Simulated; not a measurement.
# Bi2Cs6, PBE: a self-consistent calculation at fixed positions

Program: an electronic-structure code (development build), plane waves with its own PAW datasets. The cell is a known structure type with other elements put in, at an estimated volume. It was generated, and needn't be a real material.

## Input

Lengths are in Å, energies in eV and positions fractional. Keys for the starting density, mixing and convergence are left out.

```yaml
crystal:
  lattice:
    - [3.2227, 5.581874, 0.0]
    - [-3.2227, 5.581874, 0.0]
    - [0.0, 0.0, 11.406207]
  atoms:
    - { symbol: Bi, position: [0.3333, 0.3334, 0.25] }
    - { symbol: Bi, position: [0.6666, 0.6667, 0.75] }
    - { symbol: Cs, position: [0.0, 0.0, 0.25] }
    - { symbol: Cs, position: [0.0, 0.0, 0.75] }
    - { symbol: Cs, position: [0.3333, 0.3334, 0.583] }
    - { symbol: Cs, position: [0.6666, 0.6667, 0.083] }
    - { symbol: Cs, position: [0.3333, 0.3334, 0.917] }
    - { symbol: Cs, position: [0.6667, 0.6667, 0.417] }
kpoints:
  mp_grid: { grid: [3, 3, 2], shift: [0.0, 0.0, 0.5] }
magnetization:
  spin_polarized: false
scf:
  occupations: { method: methfessel_paxton, width: 0.0169 }
  lower_state_search: "off"
hamiltonian:
  pseudopotentials: { kind: paw }
  xc: pbe
basis:
  ecutwfc: 420
```

## Result

- Free energy: -58820.0995 eV per cell, -7352.5124 eV per atom (its zero depends on the PAW datasets)
- Energy extrapolated to zero smearing: -58820.0995 eV per cell
- Valence electrons: 84
- k-points at the start of the run: 9
- Spin: not polarised

Electrons near each atom are the smooth valence density's integral over a sphere (radii in Å: Bi 1.40, Cs 1.40). The spheres may overlap, only waves up to 11 Å⁻¹ are summed, and the values aren't ionic charges.

| Atom | Electrons |
|---|---|
| Bi 1 | 12.91 |
| Bi 2 | 12.91 |
| Cs 3 | 6.70 |
| Cs 4 | 6.70 |
| Cs 5 | 6.69 |
| Cs 6 | 6.70 |
| Cs 7 | 6.70 |
| Cs 8 | 6.69 |

Long-wave Fourier components of the smooth valence density, as the integral over the cell of the density times exp(-iG·r), in electrons:

| h k l | d, Å | Re | Im |
|---|---|---|---|
| 0 0 2 | 5.703 | -25.6 | 0.00 |
| 1 0 0 | 5.582 | -12.7 | -0.01 |
| 0 1 0 | 5.582 | -12.7 | 0.01 |
| 1 1 0 | 5.582 | -12.7 | 0.00 |
| 0 1 1 | 5.014 | -10.7 | 0.00 |
| 0 1 -1 | 5.014 | 10.7 | 0.00 |
| 1 0 1 | 5.014 | -10.7 | -0.01 |
| 1 0 -1 | 5.014 | 10.7 | 0.00 |
| 1 1 1 | 5.014 | 10.7 | 0.00 |
| 1 1 -1 | 5.014 | -10.7 | 0.00 |
| 1 0 2 | 3.989 | -3.80 | 0.00 |
| 1 0 -2 | 3.989 | -3.80 | 0.00 |
| 0 1 2 | 3.989 | -3.80 | 0.00 |
| 0 1 -2 | 3.989 | -3.80 | 0.00 |

This state isn't known to be the ground state.
